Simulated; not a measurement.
# Be2Cu2, r2SCAN: a self-consistent calculation at fixed positions

Program: an electronic-structure code (development build), plane waves with its own PAW datasets. The cell is strained, with displaced atoms. It was generated, and needn't be a real material.

## Input

Lengths are in Å, energies in eV and positions fractional. Keys for the starting density, mixing and convergence are left out.

```yaml
crystal:
  lattice:
    - [2.704348, -0.023152, -2.689543]
    - [-0.019639, 2.731821, 0.003514]
    - [2.758875, -0.016125, 2.74407]
  atoms:
    - { symbol: Be, position: [0.966902, 0.016475, 0.996018] }
    - { symbol: Be, position: [0.502491, 0.019032, 0.507965] }
    - { symbol: Cu, position: [0.990454, 0.503132, 0.509351] }
    - { symbol: Cu, position: [0.466795, 0.517648, 0.031614] }
kpoints:
  mp_grid: { grid: [5, 7, 5], shift: [0.5, 0.0, 0.0] }
magnetization:
  spin_polarized: false
scf:
  occupations: { method: methfessel_paxton, width: 0.0746 }
  lower_state_search: "off"
hamiltonian:
  pseudopotentials: { kind: paw }
  xc: r2scan
basis:
  ecutwfc: 500
```

## Result

- Free energy: -13449.4900 eV per cell, -3362.3725 eV per atom (its zero depends on the PAW datasets)
- Energy extrapolated to zero smearing: -13449.4900 eV per cell
- Valence electrons: 42
- k-points at the start of the run: 88
- Spin: not polarised

Electrons near each atom are the smooth valence density's integral over a sphere (radii in Å: Be 1.31, Cu 1.40). The spheres may overlap, only waves up to 11 Å⁻¹ are summed, and the values aren't ionic charges.

| Atom | Electrons |
|---|---|
| Be 1 | 2.09 |
| Be 2 | 2.10 |
| Cu 3 | 18.93 |
| Cu 4 | 18.93 |

Long-wave Fourier components of the smooth valence density, as the integral over the cell of the density times exp(-iG·r), in electrons:

| h k l | d, Å | Re | Im |
|---|---|---|---|
| 0 0 1 | 3.891 | -0.29 | -2.16 |
| 1 0 0 | 3.814 | 0.30 | -2.14 |
| 0 1 0 | 2.732 | -26.9 | 1.71 |
| 1 0 1 | 2.731 | -27.0 | -0.07 |
| 1 0 -1 | 2.716 | -25.7 | -7.08 |
| 0 1 -1 | 2.244 | 0.04 | -0.60 |
| 1 -1 0 | 2.233 | -0.59 | 2.92 |
| 0 1 1 | 2.227 | 0.55 | 2.80 |
| 1 1 0 | 2.208 | -0.05 | 0.73 |
| 0 0 2 | 1.946 | 21.2 | -5.58 |
| 1 -1 1 | 1.945 | 22.1 | 1.57 |
| 1 -1 -1 | 1.929 | 20.4 | 6.96 |
| 1 1 -1 | 1.923 | 21.4 | 4.29 |
| 1 1 1 | 1.917 | 21.8 | -1.30 |

This state isn't known to be the ground state.
